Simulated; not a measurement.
# O6Bi2Ag2, r2SCAN: a self-consistent calculation at fixed positions

Program: an electronic-structure code (development build), plane waves with its own PAW datasets. The cell matches entry 1509237 of the Crystallography Open Database, at 0.993 times its volume per atom.

## Input

Lengths are in Å, energies in eV and positions fractional. Keys for the starting density, mixing and convergence are left out.

```yaml
crystal:
  lattice:
    - [5.62805, 0.0, 0.0]
    - [-2.814025, 4.874035, 0.0]
    - [0.0, -3.249353, 5.360336]
  atoms:
    - { symbol: O, position: [0.5375, 0.479, 0.7815] }
    - { symbol: O, position: [0.3025, 0.84, 0.7815] }
    - { symbol: O, position: [0.9415, 0.244, 0.7815] }
    - { symbol: O, position: [0.4625, 0.521, 0.2185] }
    - { symbol: O, position: [0.6975, 0.16, 0.2185] }
    - { symbol: O, position: [0.0585, 0.756, 0.2185] }
    - { symbol: Bi, position: [0.3404, 0.6808, 0.0212] }
    - { symbol: Bi, position: [0.6596, 0.3192, 0.9788] }
    - { symbol: Ag, position: [0.1312, 0.2624, 0.3936] }
    - { symbol: Ag, position: [0.8688, 0.7376, 0.6064] }
kpoints:
  mp_grid: { grid: [4, 4, 4], shift: [0.0, 0.0, 0.5] }
magnetization:
  spin_polarized: false
scf:
  occupations: { method: fermi_dirac }
  lower_state_search: "off"
hamiltonian:
  pseudopotentials: { kind: paw }
  xc: r2scan
basis:
  ecutwfc: 500
```

## Result

- Free energy: -43432.4657 eV per cell, -4343.2466 eV per atom (its zero depends on the PAW datasets)
- Energy extrapolated to zero smearing: -43432.4486 eV per cell
- Valence electrons: 104
- k-points at the start of the run: 12
- Spin: not polarised

Electrons near each atom are the smooth valence density's integral over a sphere (radii in Å: O 0.95, Bi 1.40, Ag 1.40). The spheres may overlap, only waves up to 11 Å⁻¹ are summed, and the values aren't ionic charges.

| Atom | Electrons |
|---|---|
| O 1 | 5.67 |
| O 2 | 5.67 |
| O 3 | 5.67 |
| O 4 | 5.67 |
| O 5 | 5.67 |
| O 6 | 5.67 |
| Bi 7 | 13.12 |
| Bi 8 | 13.12 |
| Ag 9 | 17.85 |
| Ag 10 | 17.85 |

Long-wave Fourier components of the smooth valence density, as its integral over the cell times exp(-iG·r), in electrons:

| h k l | d, Å | Re | Im |
|---|---|---|---|
| 0 0 1 | 5.360 | 3.73 | 0.00 |
| 0 1 -1 | 4.665 | 5.86 | 0.00 |
| 1 0 0 | 4.665 | 5.86 | 0.00 |
| 1 -1 0 | 4.665 | 5.86 | 0.00 |
| 1 0 -1 | 4.168 | -15.3 | 0.00 |
| 1 -1 1 | 4.168 | -15.3 | 0.00 |
| 0 1 0 | 4.168 | -15.3 | 0.00 |
| 0 1 -2 | 3.101 | -33.5 | 0.00 |
| 1 0 1 | 3.101 | -33.5 | 0.00 |
| 1 -1 -1 | 3.101 | -33.5 | 0.00 |
| 1 1 -1 | 2.814 | 26.9 | 0.00 |
| 1 -2 1 | 2.814 | 26.9 | 0.00 |
| 2 -1 0 | 2.814 | 26.9 | 0.00 |
| 1 0 -2 | 2.684 | -15.4 | 0.00 |

This state isn't known to be the ground state.
